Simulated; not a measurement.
# FeLiO2, a composed functional: a self-consistent calculation at fixed positions

Program: an electronic-structure code (development build), plane waves with its own PAW datasets. The cell is a known structure type with other elements put in, at an estimated volume. It was generated, and needn't be a real material.

## Input

Lengths are in Å, energies in eV and positions fractional. Keys for the starting density, mixing and convergence are left out.

```yaml
crystal:
  lattice:
    - [2.977945, 0.0, 0.0]
    - [-1.488973, 2.57898, 0.0]
    - [-1.488973, 0.85966, 4.700292]
  atoms:
    - { symbol: Fe, position: [0.0, 0.0, 0.0], spin: 4.0 }
    - { symbol: Li, position: [0.5, 0.5, 0.5] }
    - { symbol: O, position: [0.25, 0.75, 0.75] }
    - { symbol: O, position: [0.75, 0.25, 0.25] }
kpoints:
  mp_grid: { grid: [7, 7, 4], shift: [0, 0, 0] }
magnetization:
  spin_polarized: true
scf:
  occupations: { method: fermi_dirac }
hamiltonian:
  pseudopotentials: { kind: paw }
  xc:
    exchange: hjs_pbesol
    correlation: pbesol
    exx: { coeff: 0.175, omega: 0.221 }
basis:
  ecutwfc: 420
```

## Result

- Free energy: -5783.6325 eV per cell, -1445.9081 eV per atom (its zero depends on the PAW datasets)
- Energy extrapolated to zero smearing: -5783.6325 eV per cell
- Valence electrons: 31
- k-points at the start of the run: 60
- Spin: collinear
- Total spin moment of the cell: about 5.0 μB

Electrons near each atom are the smooth valence density's integral over a sphere (radii in Å: Fe 1.40, Li 1.40, O 0.95). The spheres may overlap, only waves up to 11 Å⁻¹ are summed, and the values aren't ionic charges. The spin moments are the program's own, from other spheres that don't overlap.

| Atom | Electrons | Spin moment, μB |
|---|---|---|
| Fe 1 | 15.57 | 3.98 |
| Li 2 | 3.55 | 0.01 |
| O 3 | 5.69 | 0.37 |
| O 4 | 5.69 | 0.37 |

Long-wave Fourier components of the smooth valence density, as its integral over the cell times exp(-iG·r), in electrons:

| h k l | d, Å | Re | Im |
|---|---|---|---|
| 0 0 1 | 4.700 | 11.1 | 0.00 |
| 0 1 0 | 2.537 | 8.35 | 0.00 |
| 1 0 0 | 2.537 | 8.35 | 0.00 |
| 1 -1 -1 | 2.537 | 8.35 | 0.00 |
| 0 1 1 | 2.422 | 3.83 | 0.00 |
| 1 0 -1 | 2.422 | 3.83 | 0.00 |
| 1 -1 0 | 2.422 | 3.83 | 0.00 |
| 0 0 2 | 2.350 | 3.88 | 0.00 |
| 0 1 -1 | 2.081 | 16.6 | 0.00 |
| 1 0 1 | 2.081 | 16.6 | 0.00 |
| 1 -1 -2 | 2.081 | 16.6 | 0.00 |
| 0 1 2 | 1.903 | 6.49 | 0.00 |
| 1 0 -2 | 1.903 | 6.49 | 0.00 |
| 1 -1 1 | 1.903 | 6.49 | 0.00 |

This state isn't known to be the ground state.
